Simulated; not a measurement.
# Sb4Br4S4, r2SCAN: a self-consistent calculation at fixed positions

Program: an electronic-structure code (development build), plane waves with its own PAW datasets. The cell is strained, with displaced atoms. It was generated, and needn't be a real material.

## Input

Lengths are in Å, energies in eV and positions fractional. Keys for the starting density, mixing and convergence are left out.

```yaml
crystal:
  lattice:
    - [8.368523, 0.035622, 0.212254]
    - [0.042221, 9.87731, 0.361465]
    - [0.102016, 0.14658, 3.903324]
  atoms:
    - { symbol: Sb, position: [0.104788, 0.124236, 0.269633] }
    - { symbol: Sb, position: [0.893791, 0.867926, 0.774917] }
    - { symbol: Sb, position: [0.624035, 0.365805, 0.254128] }
    - { symbol: Sb, position: [0.377157, 0.621727, 0.782959] }
    - { symbol: Br, position: [0.498732, 0.839312, 0.254254] }
    - { symbol: Br, position: [0.489273, 0.173286, 0.727872] }
    - { symbol: Br, position: [0.010081, 0.682439, 0.263209] }
    - { symbol: Br, position: [0.994643, 0.320561, 0.809547] }
    - { symbol: S, position: [0.832509, 0.047211, 0.313824] }
    - { symbol: S, position: [0.136111, 0.951111, 0.767676] }
    - { symbol: S, position: [0.319895, 0.450273, 0.267288] }
    - { symbol: S, position: [0.665053, 0.541144, 0.756751] }
kpoints:
  mp_grid: { grid: [2, 2, 5], shift: [0.0, 0.5, 0.0] }
magnetization:
  spin_polarized: false
scf:
  occupations: { method: methfessel_paxton, width: 0.0141 }
  lower_state_search: "off"
hamiltonian:
  pseudopotentials: { kind: paw }
  xc: r2scan
basis:
  ecutwfc: 500
```

## Result

- Free energy: -40795.5928 eV per cell, -3399.6327 eV per atom (its zero depends on the PAW datasets)
- Energy extrapolated to zero smearing: -40795.5928 eV per cell
- Valence electrons: 112
- k-points at the start of the run: 10
- Spin: not polarised

Electrons near each atom are the smooth valence density's integral over a sphere (radii in Å: Sb 1.40, Br 1.40, S 1.32). The spheres may overlap, only waves up to 11 Å⁻¹ are summed, and the values aren't ionic charges.

| Atom | Electrons |
|---|---|
| Sb 1 | 12.99 |
| Sb 2 | 13.16 |
| Sb 3 | 12.85 |
| Sb 4 | 12.88 |
| Br 5 | 6.03 |
| Br 6 | 6.06 |
| Br 7 | 6.09 |
| Br 8 | 6.08 |
| S 9 | 5.39 |
| S 10 | 5.59 |
| S 11 | 5.28 |
| S 12 | 5.32 |

Long-wave Fourier components of the smooth valence density, as the integral over the cell of the density times exp(-iG·r), in electrons:

| h k l | d, Å | Re | Im |
|---|---|---|---|
| 0 1 0 | 9.857 | 1.00 | -0.68 |
| 1 0 0 | 8.360 | 3.11 | -0.10 |
| 1 1 0 | 6.393 | 27.7 | 2.08 |
| 1 -1 0 | 6.358 | 24.4 | -0.38 |
| 0 2 0 | 4.928 | 1.11 | 0.94 |
| 1 2 0 | 4.256 | -22.6 | -0.99 |
| 1 -2 0 | 4.235 | 21.1 | -1.23 |
| 2 0 0 | 4.180 | 16.5 | -0.38 |
| 0 0 1 | 3.892 | 1.46 | -0.27 |
| 2 1 0 | 3.856 | -19.2 | 0.05 |
| 2 -1 0 | 3.841 | 30.2 | -1.10 |
| 0 1 1 | 3.714 | -21.9 | 2.29 |
| 1 0 1 | 3.599 | 1.10 | -0.55 |
| 0 1 -1 | 3.532 | 16.5 | 3.92 |

This state isn't known to be the ground state.
